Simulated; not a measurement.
# DyBi, PBE: a self-consistent calculation at fixed positions

Program: an electronic-structure code (development build), plane waves with its own PAW datasets. The cell is a known structure type with other elements put in, then strained and with its atoms displaced. It was generated, and needn't be a real material.

## Input

Lengths are in Å, energies in eV and positions fractional. Keys for the starting density, mixing and convergence are left out.

```yaml
crystal:
  lattice:
    - [0.006885, 3.200907, 3.191547]
    - [3.210908, -0.002969, 3.2014]
    - [3.214354, 3.214206, -0.006414]
  atoms:
    - { symbol: Dy, position: [0.043095, 0.989791, 0.941552] }
    - { symbol: Bi, position: [0.511399, 0.491251, 0.487284] }
kpoints:
  mp_grid: { grid: [5, 5, 5], shift: [0.5, 0.0, 0.0] }
magnetization:
  spin_polarized: false
scf:
  occupations: { method: fermi_dirac }
  lower_state_search: "off"
hamiltonian:
  pseudopotentials: { kind: paw }
  xc: pbe
basis:
  ecutwfc: 420
```

## Result

- Free energy: -22999.9426 eV per cell, -11499.9713 eV per atom (its zero depends on the PAW datasets)
- Energy extrapolated to zero smearing: -22999.5482 eV per cell
- Valence electrons: 35
- k-points at the start of the run: 63
- Spin: not polarised

Electrons near each atom are the smooth valence density's integral over a sphere (radii in Å: Dy 1.40, Bi 1.40). The spheres may overlap, only waves up to 11 Å⁻¹ are summed, and the values aren't ionic charges.

| Atom | Electrons |
|---|---|
| Dy 1 | 17.82 |
| Bi 2 | 13.02 |

Long-wave Fourier components of the smooth valence density, as its integral over the cell times exp(-iG·r), in electrons:

| h k l | d, Å | Re | Im |
|---|---|---|---|
| 0 0 1 | 3.711 | 3.76 | 4.41 |
| 0 1 0 | 3.705 | 4.68 | 0.39 |
| 1 1 1 | 3.701 | 4.53 | 1.69 |
| 1 0 0 | 3.690 | 4.20 | -3.16 |
| 0 1 1 | 3.209 | 20.4 | 6.66 |
| 1 0 1 | 3.209 | 21.6 | 1.34 |
| 1 1 0 | 3.200 | 21.4 | -2.84 |
| 1 1 2 | 2.273 | 14.0 | 5.84 |
| 0 1 -1 | 2.272 | 15.0 | -3.14 |
| 1 2 1 | 2.267 | 15.1 | 2.87 |
| 1 -1 0 | 2.265 | 14.8 | -3.97 |
| 1 0 -1 | 2.265 | 13.3 | -6.78 |
| 2 1 1 | 2.260 | 15.3 | -1.14 |
| 1 0 2 | 1.939 | 3.49 | 3.43 |

This state isn't known to be the ground state.
